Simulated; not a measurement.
# Ho2Ru4, PBE: a self-consistent calculation at fixed positions

Program: an electronic-structure code (development build), plane waves with its own PAW datasets. The cell is a known structure type with other elements put in, then strained and with its atoms displaced. It was generated, and needn't be a real material.

## Input

Lengths are in Å, energies in eV and positions fractional. Keys for the starting density, mixing and convergence are left out.

```yaml
crystal:
  lattice:
    - [-0.094963, 3.992228, 0.018582]
    - [4.025944, -0.094963, -0.005756]
    - [1.975498, 1.916328, -7.056064]
  atoms:
    - { symbol: Ho, position: [0.986329, 0.014595, 0.000535] }
    - { symbol: Ho, position: [0.745238, 0.217757, 0.50796] }
    - { symbol: Ru, position: [0.428868, 0.393019, 0.161153] }
    - { symbol: Ru, position: [0.178607, 0.685775, 0.665789] }
    - { symbol: Ru, position: [0.335667, 0.81744, 0.338161] }
    - { symbol: Ru, position: [0.594227, 0.561596, 0.830158] }
kpoints:
  mp_grid: { grid: [5, 5, 3], shift: [0.5, 0.0, 0.5] }
magnetization:
  spin_polarized: false
scf:
  occupations: { method: fermi_dirac }
  lower_state_search: "off"
hamiltonian:
  pseudopotentials: { kind: paw }
  xc: pbe
basis:
  ecutwfc: 420
```

## Result

- Free energy: -46148.0270 eV per cell, -7691.3378 eV per atom (its zero depends on the PAW datasets)
- Energy extrapolated to zero smearing: -46147.3530 eV per cell
- Valence electrons: 106
- k-points at the start of the run: 38
- Spin: not polarised

Electrons near each atom are the smooth valence density's integral over a sphere (radii in Å: Ho 1.40, Ru 1.40). The spheres may overlap, only waves up to 11 Å⁻¹ are summed, and the values aren't ionic charges.

| Atom | Electrons |
|---|---|
| Ho 1 | 19.03 |
| Ho 2 | 19.03 |
| Ru 3 | 15.52 |
| Ru 4 | 15.65 |
| Ru 5 | 15.53 |
| Ru 6 | 15.63 |

Long-wave Fourier components of the smooth valence density, as its integral over the cell times exp(-iG·r), in electrons:

| h k l | d, Å | Re | Im |
|---|---|---|---|
| 0 0 1 | 7.062 | -0.24 | 1.47 |
| 0 1 1 | 3.871 | -7.21 | -8.42 |
| 0 1 0 | 3.866 | -0.83 | 1.60 |
| 1 0 0 | 3.848 | -5.87 | -1.92 |
| 1 0 1 | 3.829 | -3.64 | 6.43 |
| 0 0 2 | 3.531 | 8.93 | -1.94 |
| 0 1 2 | 3.062 | 14.6 | -16.5 |
| 1 0 -1 | 3.057 | 14.5 | -11.4 |
| 0 1 -1 | 3.054 | 10.2 | 9.51 |
| 1 0 2 | 3.030 | 14.3 | 14.5 |
| 1 -1 0 | 2.902 | -0.38 | 1.26 |
| 1 1 1 | 2.768 | 0.30 | 0.49 |
| 1 -1 -1 | 2.692 | 41.1 | -1.59 |
| 1 -1 1 | 2.676 | 42.8 | -2.66 |

This state isn't known to be the ground state.
